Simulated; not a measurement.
# Cd2Br4Ir4Sn2, a composed functional +U: a self-consistent calculation at fixed positions

Program: an electronic-structure code (development build), plane waves with its own PAW datasets. The cell is a stack of two films. It was generated, and needn't be a real material.

## Input

Lengths are in Å, energies in eV and positions fractional. Keys for the starting density, mixing and convergence are left out.

```yaml
crystal:
  lattice:
    - [3.825312, -0.006163, -0.072992]
    - [-0.009923, 6.243923, -0.229564]
    - [-0.235067, -0.459184, 12.073407]
  atoms:
    - { symbol: Cd, position: [0.420353, 0.208255, 0.227023] }
    - { symbol: Cd, position: [0.91432, 0.062688, 0.541584] }
    - { symbol: Br, position: [0.970095, 0.077656, 0.087039] }
    - { symbol: Br, position: [0.431945, 0.859279, 0.381147] }
    - { symbol: Br, position: [0.429633, 0.563406, 0.068556] }
    - { symbol: Br, position: [0.967011, 0.379773, 0.380751] }
    - { symbol: Ir, position: [0.203522, 0.916821, 0.759188], spin: 1.0 }
    - { symbol: Ir, position: [0.727312, 0.705414, 0.965133], spin: 1.0 }
    - { symbol: Ir, position: [0.224653, 0.191139, 0.932908], spin: 1.0 }
    - { symbol: Ir, position: [0.724734, 0.403917, 0.755652], spin: 1.0 }
    - { symbol: Sn, position: [0.23347, 0.593066, 0.65604] }
    - { symbol: Sn, position: [0.730592, 0.053084, 0.844441] }
kpoints:
  mp_grid: { grid: [5, 3, 2], shift: [0.0, 0.0, 0.0] }
magnetization:
  spin_polarized: true
scf:
  occupations: { method: fermi_dirac }
hamiltonian:
  pseudopotentials: { kind: paw }
  xc: { exchange: { rpbe: 0.76, b88: 0.24 }, correlation: pbe }
  hubbard:
    projectors: all-electron-ortho-atomic
    sites: [{ species: Ir, l: d, u_eff: 0.61 }]
basis:
  ecutwfc: 420
```

## Result

- Free energy: -87572.5849 eV per cell, -7297.7154 eV per atom (its zero depends on the PAW datasets)
- Energy extrapolated to zero smearing: -87572.4619 eV per cell
- Valence electrons: 164
- k-points at the start of the run: 16
- Spin: collinear, with every site's spin moment under 0.01 μB

Electrons near each atom are the smooth valence density's integral over a sphere (radii in Å: Cd 1.40, Br 1.40, Ir 1.40, Sn 1.40). The spheres may overlap, only waves up to 11 Å⁻¹ are summed, and the values aren't ionic charges.

| Atom | Electrons |
|---|---|
| Cd 1 | 18.67 |
| Cd 2 | 18.50 |
| Br 3 | 6.42 |
| Br 4 | 6.05 |
| Br 5 | 6.92 |
| Br 6 | 6.07 |
| Ir 7 | 16.54 |
| Ir 8 | 16.27 |
| Ir 9 | 16.45 |
| Ir 10 | 15.89 |
| Sn 11 | 12.55 |
| Sn 12 | 13.56 |

Long-wave Fourier components of the smooth valence density, as its integral over the cell times exp(-iG·r), in electrons:

| h k l | d, Å | Re | Im |
|---|---|---|---|
| 0 0 1 | 12.042 | 18.5 | 36.0 |
| 0 1 0 | 6.231 | 23.7 | -21.9 |
| 0 0 2 | 6.021 | -9.97 | 8.34 |
| 0 1 -1 | 5.711 | 11.4 | -3.49 |
| 0 1 1 | 5.372 | -15.9 | 1.74 |
| 0 1 -2 | 4.501 | 3.54 | 2.76 |
| 0 1 2 | 4.176 | 10.3 | 22.9 |
| 0 0 3 | 4.014 | -1.11 | 9.12 |
| 1 0 0 | 3.823 | 1.90 | -1.01 |
| 1 0 -1 | 3.685 | -7.52 | -15.3 |
| 1 0 1 | 3.604 | -23.3 | 19.5 |
| 0 1 -3 | 3.495 | -49.5 | 8.47 |
| 1 0 -2 | 3.286 | 30.6 | 18.5 |
| 1 -1 0 | 3.266 | 15.4 | -4.32 |

This state isn't known to be the ground state.
